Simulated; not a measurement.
# Zn2Ca2N2, a composed functional: a self-consistent calculation at fixed positions

Program: an electronic-structure code (development build), plane waves with its own PAW datasets. The cell is a known structure type with other elements put in, then strained and with its atoms displaced. It was generated, and needn't be a real material.

## Input

Lengths are in Å, energies in eV and positions fractional. Keys for the starting density, mixing and convergence are left out.

```yaml
crystal:
  lattice:
    - [3.422202, -0.026876, -0.000337]
    - [-0.026876, 3.34142, -0.014249]
    - [-0.000714, -0.030165, 7.170884]
  atoms:
    - { symbol: Zn, position: [0.975906, 0.473816, 0.08094] }
    - { symbol: Zn, position: [0.528966, 0.007529, 0.904536] }
    - { symbol: Ca, position: [0.082849, 0.506507, 0.649456] }
    - { symbol: Ca, position: [0.570278, 0.029533, 0.367959] }
    - { symbol: "N", position: [0.999191, 0.543928, 0.313678] }
    - { symbol: "N", position: [0.55712, 0.941318, 0.688297] }
kpoints:
  mp_grid: { grid: [5, 5, 3], shift: [0.5, 0.0, 0.5] }
magnetization:
  spin_polarized: false
scf:
  occupations: { method: gaussian, width: 0.0123 }
  lower_state_search: "off"
hamiltonian:
  pseudopotentials: { kind: paw }
  xc: { exchange: rpw86, correlation: lyp }
basis:
  ecutwfc: 420
```

## Result

- Free energy: -11149.5947 eV per cell, -1858.2658 eV per atom (its zero depends on the PAW datasets)
- Energy extrapolated to zero smearing: -11149.5946 eV per cell
- Valence electrons: 54
- k-points at the start of the run: 38
- Spin: not polarised

Electrons near each atom are the smooth valence density's integral over a sphere (radii in Å: Zn 1.40, Ca 1.40, N 1.02). The spheres may overlap, only waves up to 11 Å⁻¹ are summed, and the values aren't ionic charges.

| Atom | Electrons |
|---|---|
| Zn 1 | 12.07 |
| Zn 2 | 12.49 |
| Ca 3 | 8.89 |
| Ca 4 | 8.87 |
| N 5 | 5.07 |
| N 6 | 5.24 |

Long-wave Fourier components of the smooth valence density, as its integral over the cell times exp(-iG·r), in electrons:

| h k l | d, Å | Re | Im |
|---|---|---|---|
| 0 0 1 | 7.171 | 4.05 | 1.47 |
| 0 0 2 | 3.585 | -0.06 | 1.12 |
| 1 0 0 | 3.422 | 0.07 | 3.97 |
| 0 1 0 | 3.341 | -0.13 | -0.34 |
| 1 0 -1 | 3.089 | -1.85 | 9.37 |
| 1 0 1 | 3.088 | 3.67 | -5.49 |
| 0 1 -1 | 3.038 | 1.05 | -8.30 |
| 0 1 1 | 3.019 | -2.39 | 4.39 |
| 1 0 -2 | 2.476 | 4.14 | 18.1 |
| 1 0 2 | 2.475 | -3.56 | -16.3 |
| 0 1 -2 | 2.455 | -0.68 | -20.3 |
| 0 1 2 | 2.434 | 0.35 | 16.1 |
| 1 -1 0 | 2.410 | -28.0 | 5.47 |
| 0 0 3 | 2.390 | 12.2 | -1.60 |

This state isn't known to be the ground state.
